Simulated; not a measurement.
# Ba2O6NaOs, r2SCAN: a self-consistent calculation at fixed positions

Program: an electronic-structure code (development build), plane waves with its own PAW datasets. The cell is disordered. It was generated, and needn't be a real material.

## Input

Lengths are in Å, energies in eV and positions fractional. Keys for the starting density, mixing and convergence are left out.

```yaml
crystal:
  lattice:
    - [5.793553, -0.284701, -1.404574]
    - [1.135684, 5.612489, 0.640797]
    - [1.140196, 0.285494, 4.643195]
  atoms:
    - { symbol: Ba, position: [0.567709, 0.826109, 0.457567] }
    - { symbol: Ba, position: [0.739144, 0.251047, 0.864866] }
    - { symbol: O, position: [0.088285, 0.724576, 0.867948] }
    - { symbol: O, position: [0.934953, 0.735134, 0.170283] }
    - { symbol: O, position: [0.050048, 0.541406, 0.635525] }
    - { symbol: O, position: [0.330055, 0.487598, 0.747722] }
    - { symbol: O, position: [0.558686, 0.355821, 0.33295] }
    - { symbol: O, position: [0.953813, 0.374789, 0.282219] }
    - { symbol: Na, position: [0.25945, 0.063441, 0.899628] }
    - { symbol: Os, position: [0.045652, 0.981379, 0.422184] }
kpoints:
  mp_grid: { grid: [3, 3, 4], shift: [0.5, 0.0, 0.0] }
magnetization:
  spin_polarized: false
scf:
  occupations: { method: fermi_dirac }
  lower_state_search: "off"
hamiltonian:
  pseudopotentials: { kind: paw }
  xc: r2scan
basis:
  ecutwfc: 500
```

## Result

- Free energy: -28209.5316 eV per cell, -2820.9532 eV per atom (its zero depends on the PAW datasets)
- Energy extrapolated to zero smearing: -28209.4090 eV per cell
- Valence electrons: 81
- k-points at the start of the run: 19
- Spin: not polarised

Electrons near each atom are the smooth valence density's integral over a sphere (radii in Å: Ba 1.40, O 0.95, Na 1.40, Os 1.40). The spheres may overlap, only waves up to 11 Å⁻¹ are summed, and the values aren't ionic charges.

| Atom | Electrons |
|---|---|
| Ba 1 | 7.44 |
| Ba 2 | 7.45 |
| O 3 | 5.41 |
| O 4 | 5.46 |
| O 5 | 5.39 |
| O 6 | 5.44 |
| O 7 | 5.46 |
| O 8 | 5.39 |
| Na 9 | 8.44 |
| Os 10 | 14.64 |

Long-wave Fourier components of the smooth valence density, as the integral over the cell of the density times exp(-iG·r), in electrons:

| h k l | d, Å | Re | Im |
|---|---|---|---|
| 1 0 0 | 5.924 | 18.0 | -5.45 |
| 0 1 0 | 5.588 | 4.02 | 0.93 |
| 0 0 1 | 4.678 | -8.09 | -0.17 |
| 1 1 0 | 4.336 | 9.45 | 3.22 |
| 0 1 1 | 4.038 | -1.72 | -8.33 |
| 1 -1 0 | 3.839 | 0.94 | -13.1 |
| 1 0 -1 | 3.719 | -13.8 | 1.77 |
| 1 0 1 | 3.626 | 9.57 | -7.38 |
| 1 1 1 | 3.443 | -9.99 | 0.58 |
| 0 1 -1 | 3.260 | -0.91 | 1.44 |
| 1 -1 -1 | 3.240 | -2.73 | -1.31 |
| 1 1 -1 | 2.970 | 0.52 | 3.05 |
| 2 0 0 | 2.962 | 12.4 | -6.71 |
| 0 2 0 | 2.794 | 6.85 | 4.96 |

This state isn't known to be the ground state.
